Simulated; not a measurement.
# Zn2Pt2, PBE: a self-consistent calculation at fixed positions

Program: an electronic-structure code (development build), plane waves with its own PAW datasets. The cell is a crystal's, with a point defect. It was generated, and needn't be a real material.

## Input

Lengths are in Å, energies in eV and positions fractional. Keys for the starting density, mixing and convergence are left out.

```yaml
crystal:
  lattice:
    - [5.74987, -0.131086, -0.166812]
    - [-0.065543, 2.745357, 0.001226]
    - [-0.102219, 0.001503, 3.444705]
  atoms:
    - { symbol: Zn, position: [0.021331, 0.019071, 0.036124] }
    - { symbol: Pt, position: [0.486103, 0.908822, 0.998489] }
    - { symbol: Pt, position: [0.237558, 0.418032, 0.467726] }
    - { symbol: Zn, position: [0.727148, 0.508192, 0.461882] }
kpoints:
  mp_grid: { grid: [3, 7, 5], shift: [0.5, 0.5, 0.0] }
magnetization:
  spin_polarized: false
scf:
  occupations: { method: fermi_dirac }
  lower_state_search: "off"
hamiltonian:
  pseudopotentials: { kind: paw }
  xc: pbe
basis:
  ecutwfc: 420
```

## Result

- Free energy: -31683.5281 eV per cell, -7920.8820 eV per atom (its zero depends on the PAW datasets)
- Energy extrapolated to zero smearing: -31683.4991 eV per cell
- Valence electrons: 60
- k-points at the start of the run: 53
- Spin: not polarised

Electrons near each atom are the smooth valence density's integral over a sphere (radii in Å: Zn 1.40, Pt 1.40). The spheres may overlap, only waves up to 11 Å⁻¹ are summed, and the values aren't ionic charges.

| Atom | Electrons |
|---|---|
| Zn 1 | 11.99 |
| Pt 2 | 17.38 |
| Pt 3 | 17.51 |
| Zn 4 | 11.63 |

Long-wave Fourier components of the smooth valence density, as its integral over the cell times exp(-iG·r), in electrons:

| h k l | d, Å | Re | Im |
|---|---|---|---|
| 1 0 0 | 5.738 | -5.19 | -7.68 |
| 0 0 1 | 3.440 | 0.28 | -6.57 |
| 1 0 -1 | 3.030 | -1.96 | 2.41 |
| 1 0 1 | 2.877 | -2.55 | -1.51 |
| 2 0 0 | 2.869 | 0.03 | -4.48 |
| 0 1 0 | 2.743 | -0.35 | -0.07 |
| 1 -1 0 | 2.521 | 4.90 | 4.90 |
| 1 1 0 | 2.431 | -3.84 | -7.39 |
| 2 0 -1 | 2.270 | 29.5 | 0.97 |
| 0 1 -1 | 2.146 | 26.0 | 4.81 |
| 0 1 1 | 2.144 | 24.3 | 7.60 |
| 2 0 1 | 2.142 | 25.3 | 3.99 |
| 1 -1 -1 | 2.058 | -3.26 | 5.71 |
| 2 -1 0 | 2.030 | 24.6 | -3.64 |

This state isn't known to be the ground state.
